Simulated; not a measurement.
# V2Ba2O6, r2SCAN +U: a self-consistent calculation at fixed positions

Program: an electronic-structure code (development build), plane waves with its own PAW datasets. The cell is a known structure type with other elements put in, at an estimated volume. It was generated, and needn't be a real material.

## Input

Lengths are in Å, energies in eV and positions fractional. Keys for the starting density, mixing and convergence are left out.

```yaml
crystal:
  lattice:
    - [4.09887908, 0.0, 0.0]
    - [0.0, 4.09887908, 0.0]
    - [0.0, 0.0, 8.19775817]
  atoms:
    - { symbol: V, position: [0.0, 0.0, 0.0], spin: 2.0 }
    - { symbol: V, position: [0.0, 0.0, 0.5], spin: 2.0 }
    - { symbol: Ba, position: [0.5, 0.5, 0.25] }
    - { symbol: Ba, position: [0.5, 0.5, 0.75] }
    - { symbol: O, position: [0.5, 0.0, 0.0] }
    - { symbol: O, position: [0.5, 0.0, 0.5] }
    - { symbol: O, position: [0.0, 0.5, 0.0] }
    - { symbol: O, position: [0.0, 0.5, 0.5] }
    - { symbol: O, position: [0.0, 0.0, 0.25] }
    - { symbol: O, position: [0.0, 0.0, 0.75] }
kpoints:
  mp_grid: { grid: [5, 5, 3], shift: [0.0, 0.0, 0.0] }
magnetization:
  spin_polarized: true
scf:
  occupations: { method: fermi_dirac }
hamiltonian:
  pseudopotentials: { kind: paw }
  xc: r2scan
  hubbard:
    projectors: all-electron-ortho-atomic
    sites: [{ species: V, l: d, u_eff: 5.61 }]
basis:
  ecutwfc: 500
```

## Result

- Free energy: -21178.3959 eV per cell, -2117.8396 eV per atom (its zero depends on the PAW datasets)
- Energy extrapolated to zero smearing: -21178.3218 eV per cell
- Valence electrons: 82
- k-points at the start of the run: 38 (the crystal's symmetry wasn't imposed)
- Spin: collinear
- Total spin moment of the cell: about 2.0 μB

Electrons near each atom are the smooth valence density's integral over a sphere (radii in Å: V 1.40, Ba 1.40, O 0.95). The spheres may overlap, only waves up to 11 Å⁻¹ are summed, and the values aren't ionic charges. The spin moments are the program's own, from other spheres that don't overlap.

| Atom | Electrons | Spin moment, μB |
|---|---|---|
| V 1 | 12.35 | 1.38 |
| V 2 | 12.35 | 1.38 |
| Ba 3 | 7.38 | -0.01 |
| Ba 4 | 7.38 | -0.01 |
| O 5 | 5.67 | -0.24 |
| O 6 | 5.67 | -0.24 |
| O 7 | 5.67 | -0.24 |
| O 8 | 5.67 | -0.24 |
| O 9 | 5.68 | -0.19 |
| O 10 | 5.68 | -0.19 |

Long-wave Fourier components of the smooth valence density, as its integral over the cell times exp(-iG·r), in electrons:

| h k l | d, Å | Re | Im |
|---|---|---|---|
| 0 0 2 | 4.099 | 19.0 | 0.00 |
| 0 1 0 | 4.099 | 19.2 | 0.00 |
| 1 0 0 | 4.099 | 19.2 | 0.00 |
| 0 1 2 | 2.898 | 13.4 | 0.00 |
| 0 1 -2 | 2.898 | 13.4 | 0.00 |
| 1 0 2 | 2.898 | 13.4 | 0.00 |
| 1 0 -2 | 2.898 | 13.4 | 0.00 |
| 1 1 0 | 2.898 | 13.4 | 0.00 |
| 1 -1 0 | 2.898 | 13.2 | 0.00 |
| 1 1 2 | 2.366 | -12.7 | 0.00 |
| 1 1 -2 | 2.366 | -12.7 | 0.00 |
| 1 -1 2 | 2.366 | -12.9 | 0.00 |
| 1 -1 -2 | 2.366 | -12.9 | 0.00 |
| 0 0 4 | 2.049 | 32.4 | 0.00 |

A later search on this cell and these settings reached a state 2.6 meV per atom lower, so the state above isn't the ground state.
